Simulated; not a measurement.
# Mo2Si2N2, a composed functional: a self-consistent calculation at fixed positions

Program: an electronic-structure code (development build), plane waves with its own PAW datasets. The cell is a known structure type with other elements put in, at an estimated volume. It was generated, and needn't be a real material.

## Input

Lengths are in Å, energies in eV and positions fractional. Keys for the starting density, mixing and convergence are left out.

```yaml
crystal:
  lattice:
    - [3.083537, 0.0, 0.0]
    - [0.0, 3.083537, 0.0]
    - [0.0, 0.0, 7.806422]
  atoms:
    - { symbol: Mo, position: [0.0, 0.5, 0.9] }
    - { symbol: Mo, position: [0.5, 0.0, 0.1] }
    - { symbol: Si, position: [0.0, 0.5, 0.335] }
    - { symbol: Si, position: [0.5, 0.0, 0.665] }
    - { symbol: "N", position: [0.0, 0.5, 0.617] }
    - { symbol: "N", position: [0.5, 0.0, 0.383] }
kpoints:
  mp_grid: { grid: [6, 6, 3], shift: [0.5, 0.5, 0.5] }
magnetization:
  spin_polarized: false
scf:
  occupations: { method: fermi_dirac }
  lower_state_search: "off"
hamiltonian:
  pseudopotentials: { kind: paw }
  xc: { exchange: pbe, correlation: pbe }
basis:
  ecutwfc: 420
```

## Result

- Free energy: -11948.9282 eV per cell, -1991.4880 eV per atom (its zero depends on the PAW datasets)
- Energy extrapolated to zero smearing: -11948.8536 eV per cell
- Valence electrons: 46
- k-points at the start of the run: 12
- Spin: not polarised

Electrons near each atom are the smooth valence density's integral over a sphere (radii in Å: Mo 1.40, Si 1.40, N 1.02). The spheres may overlap, only waves up to 11 Å⁻¹ are summed, and the values aren't ionic charges.

| Atom | Electrons |
|---|---|
| Mo 1 | 12.87 |
| Mo 2 | 12.87 |
| Si 3 | 3.36 |
| Si 4 | 3.36 |
| N 5 | 4.81 |
| N 6 | 4.81 |

Long-wave Fourier components of the smooth valence density, as its integral over the cell times exp(-iG·r), in electrons:

| h k l | d, Å | Re | Im |
|---|---|---|---|
| 0 0 1 | 7.806 | 10.3 | 0.00 |
| 0 0 2 | 3.903 | 5.16 | 0.00 |
| 0 1 1 | 2.868 | 0.00 | -11.4 |
| 0 1 -1 | 2.868 | 0.00 | 11.4 |
| 1 0 1 | 2.868 | 0.00 | 11.4 |
| 1 0 -1 | 2.868 | 0.00 | -11.4 |
| 0 0 3 | 2.602 | 0.47 | 0.00 |
| 0 1 2 | 2.420 | 0.00 | -6.45 |
| 0 1 -2 | 2.420 | 0.00 | 6.45 |
| 1 0 2 | 2.420 | 0.00 | 6.45 |
| 1 0 -2 | 2.420 | 0.00 | -6.45 |
| 1 1 0 | 2.180 | -15.1 | 0.00 |
| 1 -1 0 | 2.180 | -15.1 | 0.00 |
| 1 1 1 | 2.100 | -4.26 | 0.00 |

This state isn't known to be the ground state.
